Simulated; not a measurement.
# Cs2Y2Cd2Se5C, r2SCAN: a self-consistent calculation at fixed positions

Program: an electronic-structure code (development build), plane waves with its own PAW datasets. The cell is a crystal's, with a point defect. It was generated, and needn't be a real material.

## Input

Lengths are in Å, energies in eV and positions fractional. Keys for the starting density, mixing and convergence are left out.

```yaml
crystal:
  lattice:
    - [4.1291, 0.003982, -0.00751]
    - [2.05712, -7.592657, 0.135092]
    - [0.019603, 0.194221, -10.83067]
  atoms:
    - { symbol: Cs, position: [0.728343, 0.51889, 0.742423] }
    - { symbol: Cs, position: [0.299887, 0.462194, 0.258663] }
    - { symbol: "Y", position: [0.969508, 0.004351, 0.99686] }
    - { symbol: "Y", position: [0.025442, 0.98146, 0.49332] }
    - { symbol: Cd, position: [0.47046, 0.066673, 0.75964] }
    - { symbol: Cd, position: [0.540991, 0.936641, 0.251762] }
    - { symbol: Se, position: [0.367154, 0.264782, 0.950973] }
    - { symbol: Se, position: [0.579423, 0.770111, 0.482225] }
    - { symbol: Se, position: [0.64949, 0.759197, 0.046744] }
    - { symbol: Se, position: [0.367692, 0.245481, 0.56226] }
    - { symbol: Se, position: [0.030934, 0.863053, 0.759875] }
    - { symbol: C, position: [0.949552, 0.12172, 0.25392] }
kpoints:
  mp_grid: { grid: [5, 3, 2], shift: [0.5, 0.5, 0.0] }
magnetization:
  spin_polarized: false
scf:
  occupations: { method: fermi_dirac }
  lower_state_search: "off"
hamiltonian:
  pseudopotentials: { kind: paw }
  xc: r2scan
total_charge: 1
basis:
  ecutwfc: 500
```

## Result

- Free energy: -63287.8043 eV per cell, -5273.9837 eV per atom (its zero depends on the PAW datasets)
- Energy extrapolated to zero smearing: -63287.6761 eV per cell
- Valence electrons: 163
- k-points at the start of the run: 16
- Spin: not polarised

Electrons near each atom are the smooth valence density's integral over a sphere (radii in Å: Cs 1.40, Y 1.40, Cd 1.40, Se 1.40, C 1.06). The spheres may overlap, only waves up to 11 Å⁻¹ are summed, and the values aren't ionic charges.

| Atom | Electrons |
|---|---|
| Cs 1 | 6.70 |
| Cs 2 | 6.67 |
| Y 3 | 8.80 |
| Y 4 | 8.90 |
| Cd 5 | 18.94 |
| Cd 6 | 18.71 |
| Se 7 | 15.06 |
| Se 8 | 15.18 |
| Se 9 | 15.05 |
| Se 10 | 15.04 |
| Se 11 | 15.19 |
| C 12 | 3.18 |

Long-wave Fourier components of the smooth valence density, as its integral over the cell times exp(-iG·r), in electrons:

| h k l | d, Å | Re | Im |
|---|---|---|---|
| 0 0 1 | 10.825 | 0.86 | 15.8 |
| 0 1 0 | 7.591 | 52.5 | 8.26 |
| 0 1 -1 | 6.324 | -14.9 | -7.46 |
| 0 1 1 | 6.112 | 13.5 | 3.84 |
| 0 0 2 | 5.413 | -0.54 | -0.99 |
| 0 1 -2 | 4.484 | -16.6 | -5.81 |
| 0 1 2 | 4.333 | -12.1 | 0.51 |
| 1 0 0 | 3.986 | -39.8 | -2.55 |
| 1 1 0 | 3.982 | -40.6 | 9.30 |
| 0 2 0 | 3.796 | -8.86 | 17.3 |
| 1 0 1 | 3.756 | 15.0 | 12.8 |
| 1 1 -1 | 3.745 | 12.5 | 2.10 |
| 1 1 1 | 3.730 | -17.2 | 11.7 |
| 1 0 -1 | 3.725 | -7.71 | -2.16 |

This state isn't known to be the ground state.
